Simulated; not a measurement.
# Se2LaNa, PBE: a self-consistent calculation at fixed positions

Program: an electronic-structure code (development build), plane waves with its own PAW datasets. The cell is a known structure type with other elements put in, then strained and with its atoms displaced. It was generated, and needn't be a real material.

## Input

Lengths are in Å, energies in eV and positions fractional. Keys for the starting density, mixing and convergence are left out.

```yaml
crystal:
  lattice:
    - [4.295038, -0.101848, 0.029049]
    - [-2.235722, 3.771087, 0.062036]
    - [-2.127135, 1.442489, 7.448579]
  atoms:
    - { symbol: Se, position: [0.275672, 0.770219, 0.757324] }
    - { symbol: Se, position: [0.745824, 0.197028, 0.272671] }
    - { symbol: La, position: [0.453317, 0.427296, 0.530984] }
    - { symbol: Na, position: [0.970911, 0.906505, 0.054147] }
kpoints:
  mp_grid: { grid: [5, 5, 3], shift: [0.0, 0.5, 0.0] }
magnetization:
  spin_polarized: false
scf:
  occupations: { method: fermi_dirac, width: 0.0341 }
  lower_state_search: "off"
hamiltonian:
  pseudopotentials: { kind: paw }
  xc: pbe
basis:
  ecutwfc: 420
```

## Result

- Free energy: -18681.2361 eV per cell, -4670.3090 eV per atom (its zero depends on the PAW datasets)
- Energy extrapolated to zero smearing: -18681.2361 eV per cell
- Valence electrons: 52
- k-points at the start of the run: 38
- Spin: not polarised

Electrons near each atom are the smooth valence density's integral over a sphere (radii in Å: Se 1.40, La 1.40, Na 1.40). The spheres may overlap, only waves up to 11 Å⁻¹ are summed, and the values aren't ionic charges.

| Atom | Electrons |
|---|---|
| Se 1 | 15.10 |
| Se 2 | 15.05 |
| La 3 | 8.19 |
| Na 4 | 8.21 |

Long-wave Fourier components of the smooth valence density, as the integral over the cell of the density times exp(-iG·r), in electrons:

| h k l | d, Å | Re | Im |
|---|---|---|---|
| 0 0 1 | 7.432 | -2.38 | -0.94 |
| 1 -1 -1 | 3.746 | -0.48 | -0.47 |
| 0 0 2 | 3.716 | -13.7 | -1.98 |
| 0 1 0 | 3.640 | 6.81 | 2.19 |
| 1 0 0 | 3.612 | -0.30 | -0.09 |
| 1 -1 0 | 3.584 | -12.1 | 0.44 |
| 0 1 1 | 3.569 | -12.1 | 2.89 |
| 1 0 -1 | 3.428 | -13.1 | 5.21 |
| 1 -1 -2 | 3.149 | 33.4 | 3.23 |
| 1 0 1 | 3.095 | 32.9 | -4.25 |
| 0 1 -1 | 3.034 | 27.9 | 11.9 |
| 0 1 2 | 2.914 | -0.05 | -0.66 |
| 1 -1 1 | 2.879 | 5.15 | -4.17 |
| 1 0 -2 | 2.776 | 5.41 | 3.14 |

This state isn't known to be the ground state.
